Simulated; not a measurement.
# BeBr, a composed functional: a self-consistent calculation at fixed positions

Program: an electronic-structure code (development build), plane waves with its own PAW datasets. The cell is a known structure type with other elements put in, then strained and with its atoms displaced. It was generated, and needn't be a real material.

## Input

Lengths are in Å, energies in eV and positions fractional. Keys for the starting density, mixing and convergence are left out.

```yaml
crystal:
  lattice:
    - [-0.03071, 2.789616, 2.723636]
    - [2.74447, 0.061421, 2.631505]
    - [2.732105, 2.68512, 0.073786]
  atoms:
    - { symbol: Be, position: [0.013497, 0.993798, 0.021245] }
    - { symbol: Br, position: [0.281939, 0.231233, 0.255298] }
kpoints:
  mp_grid: { grid: [6, 6, 6], shift: [0.0, 0.5, 0.0] }
magnetization:
  spin_polarized: false
scf:
  occupations: { method: fermi_dirac }
  lower_state_search: "off"
hamiltonian:
  pseudopotentials: { kind: paw }
  xc: { exchange: { slater: 0.19, b88: 0.81 }, correlation: lda }
basis:
  ecutwfc: 420
```

## Result

- Free energy: -2901.3028 eV per cell, -1450.6514 eV per atom (its zero depends on the PAW datasets)
- Energy extrapolated to zero smearing: -2901.2783 eV per cell
- Valence electrons: 9
- k-points at the start of the run: 108
- Spin: not polarised

Electrons near each atom are the smooth valence density's integral over a sphere (radii in Å: Be 1.31, Br 1.40). The spheres may overlap, only waves up to 11 Å⁻¹ are summed, and the values aren't ionic charges.

| Atom | Electrons |
|---|---|
| Be 1 | 1.76 |
| Br 2 | 6.20 |

Long-wave Fourier components of the smooth valence density, as its integral over the cell times exp(-iG·r), in electrons:

| h k l | d, Å | Re | Im |
|---|---|---|---|
| 1 0 0 | 3.205 | -0.02 | -3.07 |
| 1 1 1 | 3.158 | 0.92 | 2.92 |
| 0 1 0 | 3.059 | 0.86 | -2.88 |
| 0 0 1 | 3.041 | 0.41 | -2.96 |
| 0 1 1 | 2.753 | -2.02 | -0.27 |
| 1 0 1 | 2.703 | -1.90 | 0.46 |
| 1 1 0 | 2.637 | -1.87 | 0.17 |
| 2 1 1 | 1.949 | 0.69 | -0.22 |
| 1 -1 0 | 1.944 | 0.68 | -0.21 |
| 1 1 2 | 1.914 | 0.62 | -0.10 |
| 1 0 -1 | 1.910 | 0.60 | -0.09 |
| 1 2 1 | 1.899 | 0.58 | 0.00 |
| 0 1 -1 | 1.831 | 0.39 | 0.06 |
| 1 -1 -1 | 1.671 | -0.03 | 0.14 |

This state isn't known to be the ground state.
